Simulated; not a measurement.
# Sb2La, PBE: a self-consistent calculation at fixed positions

Program: an electronic-structure code (development build), plane waves with its own PAW datasets. The cell is a crystal's, with a point defect. It was generated, and needn't be a real material.

## Input

Lengths are in Å, energies in eV and positions fractional. Keys for the starting density, mixing and convergence are left out.

```yaml
crystal:
  lattice:
    - [-0.050439, 4.540669, -0.058848]
    - [4.768741, -0.050439, -0.019942]
    - [2.376548, 2.296453, -4.173421]
  atoms:
    - { symbol: Sb, position: [0.311094, 0.746446, 0.489283] }
    - { symbol: Sb, position: [0.746387, 0.261683, 0.509173] }
    - { symbol: La, position: [0.03595, 0.012337, 0.026946] }
kpoints:
  mp_grid: { grid: [5, 5, 4], shift: [0.0, 0.0, 0.5] }
magnetization:
  spin_polarized: false
scf:
  occupations: { method: fermi_dirac }
  lower_state_search: "off"
hamiltonian:
  pseudopotentials: { kind: paw }
  xc: pbe
basis:
  ecutwfc: 420
```

## Result

- Free energy: -19220.0373 eV per cell, -6406.6791 eV per atom (its zero depends on the PAW datasets)
- Energy extrapolated to zero smearing: -19220.0069 eV per cell
- Valence electrons: 41
- k-points at the start of the run: 50
- Spin: not polarised

Electrons near each atom are the smooth valence density's integral over a sphere (radii in Å: Sb 1.40, La 1.40). The spheres may overlap, only waves up to 11 Å⁻¹ are summed, and the values aren't ionic charges.

| Atom | Electrons |
|---|---|
| Sb 1 | 13.24 |
| Sb 2 | 13.24 |
| La 3 | 8.41 |

Long-wave Fourier components of the smooth valence density, as its integral over the cell times exp(-iG·r), in electrons:

| h k l | d, Å | Re | Im |
|---|---|---|---|
| 0 1 1 | 4.146 | 8.46 | -1.59 |
| 0 0 1 | 4.133 | -16.0 | -1.16 |
| 0 1 0 | 4.114 | 5.09 | -0.45 |
| 1 0 1 | 4.022 | 8.54 | -2.86 |
| 1 0 0 | 3.936 | 1.42 | -0.52 |
| 1 -1 0 | 3.324 | -13.9 | 2.20 |
| 1 1 1 | 3.252 | -14.5 | 1.67 |
| 1 -1 1 | 2.606 | 18.1 | -3.24 |
| 1 1 2 | 2.586 | 17.6 | -4.85 |
| 1 -1 -1 | 2.574 | 17.4 | -2.28 |
| 1 1 0 | 2.526 | 17.2 | -3.90 |
| 0 1 2 | 2.395 | -0.18 | -0.93 |
| 0 2 1 | 2.384 | 16.7 | -1.47 |
| 1 0 2 | 2.382 | 1.01 | -1.11 |

This state isn't known to be the ground state.
